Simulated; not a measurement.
# LiCs2F6Ti, PBE +U: a self-consistent calculation at fixed positions

Program: an electronic-structure code (development build), plane waves with its own PAW datasets. The cell is a known structure type with other elements put in, at an estimated volume. It was generated, and needn't be a real material.

## Input

Lengths are in Å, energies in eV and positions fractional. Keys for the starting density, mixing and convergence are left out.

```yaml
crystal:
  lattice:
    - [3.08541448, 5.34409226, 0.0]
    - [-3.08541448, 5.34409226, 0.0]
    - [0.0, 0.0, 5.02237748]
  atoms:
    - { symbol: Li, position: [0.0, 0.0, 0.5] }
    - { symbol: Cs, position: [0.3333, 0.3333, 0.2699] }
    - { symbol: Cs, position: [0.6666, 0.6667, 0.7301] }
    - { symbol: F, position: [0.1388, 0.1392, 0.7618] }
    - { symbol: F, position: [0.722, 0.1388, 0.7618] }
    - { symbol: F, position: [0.1392, 0.722, 0.7618] }
    - { symbol: F, position: [0.278, 0.8608, 0.2382] }
    - { symbol: F, position: [0.8608, 0.8612, 0.2382] }
    - { symbol: F, position: [0.8612, 0.278, 0.2382] }
    - { symbol: Ti, position: [0.0, 0.0, 0.0] }
kpoints:
  mp_grid: { grid: [4, 4, 4], shift: [0.0, 0.0, 0.0] }
magnetization:
  spin_polarized: true
scf:
  occupations: { method: fermi_dirac }
hamiltonian:
  pseudopotentials: { kind: paw }
  xc: pbe
  hubbard:
    projectors: atomic
    sites: [{ species: Ti, l: d, u_eff: 4.41 }]
    double_counting: amf
basis:
  ecutwfc: 420
```

## Result

- Free energy: -18910.4618 eV per cell, -1891.0462 eV per atom (its zero depends on the PAW datasets)
- Energy extrapolated to zero smearing: -18910.4618 eV per cell
- Valence electrons: 75
- k-points at the start of the run: 24
- Spin: collinear
- Total spin moment of the cell: about 1.0 μB

Electrons near each atom are the smooth valence density's integral over a sphere (radii in Å: Li 1.40, Cs 1.40, F 0.96, Ti 1.40). The spheres may overlap, only waves up to 11 Å⁻¹ are summed, and the values aren't ionic charges. The spin moments are the program's own, from other spheres that don't overlap.

| Atom | Electrons | Spin moment, μB |
|---|---|---|
| Li 1 | 3.91 | 0.00 |
| Cs 2 | 6.70 | 0.00 |
| Cs 3 | 6.70 | 0.00 |
| F 4 | 6.75 | 0.02 |
| F 5 | 6.75 | 0.02 |
| F 6 | 6.76 | 0.03 |
| F 7 | 6.75 | 0.02 |
| F 8 | 6.75 | 0.02 |
| F 9 | 6.76 | 0.03 |
| Ti 10 | 12.33 | 0.62 |

Eigenvalues of the Hubbard occupation matrices (spin up; spin down):

- Ti 10 3d: 0.19 0.20 0.36 0.37 0.99; 0.20 0.21 0.23 0.38 0.38

Long-wave Fourier components of the smooth valence density, as its integral over the cell times exp(-iG·r), in electrons:

| h k l | d, Å | Re | Im |
|---|---|---|---|
| 0 1 0 | 5.344 | 20.7 | 0.00 |
| 1 0 0 | 5.344 | 20.7 | 0.00 |
| 1 1 0 | 5.344 | 20.7 | 0.00 |
| 0 0 1 | 5.022 | 8.63 | 0.00 |
| 0 1 1 | 3.660 | 7.03 | 0.00 |
| 0 1 -1 | 3.660 | 8.25 | 0.00 |
| 1 0 1 | 3.660 | 7.10 | 0.00 |
| 1 0 -1 | 3.660 | 8.29 | 0.00 |
| 1 1 1 | 3.660 | 8.29 | 0.00 |
| 1 1 -1 | 3.660 | 7.10 | 0.00 |
| 1 2 0 | 3.085 | 7.39 | 0.05 |
| 1 -1 0 | 3.085 | 7.39 | 0.05 |
| 2 1 0 | 3.085 | 7.53 | -0.05 |
| 0 2 0 | 2.672 | -7.24 | 0.00 |

This state isn't known to be the ground state.
